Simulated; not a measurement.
# C2OF5, PBE: a self-consistent calculation at fixed positions

Program: an electronic-structure code (development build), plane waves with its own PAW datasets. The system is an isolated atom, molecule or cluster in a periodic box.

## Input

Lengths are in Å, energies in eV and positions fractional. Keys for the starting density, mixing and convergence are left out.

```yaml
crystal:
  lattice:
    - [11.433394, 0.0, 0.0]
    - [0.0, 10.839841, 0.0]
    - [0.0, 0.0, 12.975116]
  atoms:
    - { symbol: C, position: [0.47783704, 0.493423457, 0.599603322], spin: 0.0 }
    - { symbol: O, position: [0.449904674, 0.517934083, 0.495767882], spin: 0.0 }
    - { symbol: C, position: [0.542354535, 0.581842401, 0.444845799], spin: 1.0 }
    - { symbol: F, position: [0.377572181, 0.437735227, 0.649333595], spin: 0.0 }
    - { symbol: F, position: [0.556789499, 0.395763569, 0.598131108], spin: 0.0 }
    - { symbol: F, position: [0.5107841, 0.573596436, 0.652794457], spin: 0.0 }
    - { symbol: F, position: [0.622427819, 0.497773549, 0.437796114], spin: 0.0 }
    - { symbol: F, position: [0.495471842, 0.604236431, 0.347205543], spin: 0.0 }
kpoints:
  mp_grid: { grid: [1, 1, 1], shift: [0.0, 0.0, 0.0] }
magnetization:
  spin_polarized: true
scf:
  occupations: { method: fermi_dirac }
hamiltonian:
  pseudopotentials: { kind: paw }
  xc: pbe
basis:
  ecutwfc: 420
```

## Result

- Free energy: -5104.4264 eV per cell, -638.0533 eV per atom (its zero depends on the PAW datasets)
- Energy extrapolated to zero smearing: -5104.4263 eV per cell
- Valence electrons: 49
- k-points at the start of the run: 1
- Spin: collinear
- Total spin moment of the cell: about 1.0 μB

Electrons near each atom are the smooth valence density's integral over a sphere (radii in Å: C 1.06, O 0.95, F 0.96). The spheres may overlap, only waves up to 11 Å⁻¹ are summed, and the values aren't ionic charges. The spin moments are the program's own, from other spheres that don't overlap.

| Atom | Electrons | Spin moment, μB |
|---|---|---|
| C 1 | 6.30 | 0.00 |
| O 2 | 5.96 | 0.08 |
| C 3 | 5.12 | 0.23 |
| F 4 | 6.76 | 0.00 |
| F 5 | 6.82 | 0.00 |
| F 6 | 7.06 | 0.00 |
| F 7 | 6.89 | 0.07 |
| F 8 | 6.77 | 0.07 |

Long-wave Fourier components of the smooth valence density, as its integral over the cell times exp(-iG·r), in electrons:

| h k l | d, Å | Re | Im |
|---|---|---|---|
| 0 0 1 | 12.975 | -36.6 | 7.68 |
| 1 0 0 | 11.433 | -42.9 | 1.23 |
| 0 1 0 | 10.840 | -43.0 | 2.55 |
| 1 0 1 | 8.578 | 36.2 | -8.73 |
| 1 0 -1 | 8.578 | 27.6 | 4.14 |
| 0 1 1 | 8.319 | 38.5 | -8.18 |
| 0 1 -1 | 8.319 | 26.2 | 5.78 |
| 1 1 0 | 7.866 | 36.8 | -4.34 |
| 1 -1 0 | 7.866 | 38.1 | 2.43 |
| 1 1 1 | 6.727 | -37.5 | 8.83 |
| 1 1 -1 | 6.727 | -18.5 | -1.48 |
| 1 -1 1 | 6.727 | -27.1 | 6.95 |
| 1 -1 -1 | 6.727 | -29.2 | -6.46 |
| 0 0 2 | 6.488 | 9.54 | -8.59 |

This state isn't known to be the ground state.
